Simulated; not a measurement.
# B3LiCa4N6, PBE: a self-consistent calculation at fixed positions

Program: an electronic-structure code (development build), plane waves with its own PAW datasets. The cell matches entry 8103446 of the Crystallography Open Database, at 0.989 times its volume per atom.

## Input

Lengths are in Å, energies in eV and positions fractional. Keys for the starting density, mixing and convergence are left out.

```yaml
crystal:
  lattice:
    - [-3.54401, 3.54401, 3.54401]
    - [3.54401, -3.54401, 3.54401]
    - [3.54401, 3.54401, -3.54401]
  atoms:
    - { symbol: B, position: [0.0, 0.5, 0.5] }
    - { symbol: B, position: [0.5, 0.0, 0.5] }
    - { symbol: B, position: [0.5, 0.5, 0.0] }
    - { symbol: Li, position: [0.0, 0.0, 0.0] }
    - { symbol: Ca, position: [0.5, 0.5, 0.5] }
    - { symbol: Ca, position: [0.5, 0.0, 0.0] }
    - { symbol: Ca, position: [0.0, 0.0, 0.5] }
    - { symbol: Ca, position: [0.0, 0.5, 0.0] }
    - { symbol: "N", position: [0.0, 0.313, 0.313] }
    - { symbol: "N", position: [0.313, 0.0, 0.313] }
    - { symbol: "N", position: [0.0, 0.687, 0.687] }
    - { symbol: "N", position: [0.687, 0.0, 0.687] }
    - { symbol: "N", position: [0.313, 0.313, 0.0] }
    - { symbol: "N", position: [0.687, 0.687, 0.0] }
kpoints:
  mp_grid: { grid: [4, 4, 4], shift: [0.5, 0.5, 0.5] }
magnetization:
  spin_polarized: false
scf:
  occupations: { method: fermi_dirac }
  lower_state_search: "off"
hamiltonian:
  pseudopotentials: { kind: paw }
  xc: pbe
basis:
  ecutwfc: 420
```

## Result

- Free energy: -10259.9321 eV per cell, -732.8523 eV per atom (its zero depends on the PAW datasets)
- Energy extrapolated to zero smearing: -10259.9321 eV per cell
- Valence electrons: 82
- k-points at the start of the run: 6
- Spin: not polarised

Electrons near each atom are the smooth valence density's integral over a sphere (radii in Å: B 1.15, Li 1.40, Ca 1.40, N 1.02). The spheres may overlap, only waves up to 11 Å⁻¹ are summed, and the values aren't ionic charges.

| Atom | Electrons |
|---|---|
| B 1 | 4.58 |
| B 2 | 4.58 |
| B 3 | 4.58 |
| Li 4 | 3.17 |
| Ca 5 | 8.53 |
| Ca 6 | 8.53 |
| Ca 7 | 8.53 |
| Ca 8 | 8.53 |
| N 9 | 5.13 |
| N 10 | 5.13 |
| N 11 | 5.13 |
| N 12 | 5.13 |
| N 13 | 5.13 |
| N 14 | 5.13 |

Long-wave Fourier components of the smooth valence density, as its integral over the cell times exp(-iG·r), in electrons:

| h k l | d, Å | Re | Im |
|---|---|---|---|
| 1 0 0 | 5.012 | 2.41 | 0.00 |
| 0 0 1 | 5.012 | 2.41 | 0.00 |
| 0 1 0 | 5.012 | 2.41 | 0.00 |
| 0 1 -1 | 5.012 | 2.41 | 0.00 |
| 1 0 -1 | 5.012 | 2.41 | 0.00 |
| 1 -1 0 | 5.012 | 2.41 | 0.00 |
| 1 1 -1 | 3.544 | -8.39 | 0.00 |
| 1 -1 1 | 3.544 | -8.39 | 0.00 |
| 1 -1 -1 | 3.544 | -8.39 | 0.00 |
| 1 0 1 | 2.894 | -9.59 | 0.00 |
| 1 1 0 | 2.894 | -9.59 | 0.00 |
| 2 0 -1 | 2.894 | -9.59 | 0.00 |
| 0 1 1 | 2.894 | -9.59 | 0.00 |
| 0 1 -2 | 2.894 | -9.59 | 0.00 |

This state isn't known to be the ground state.
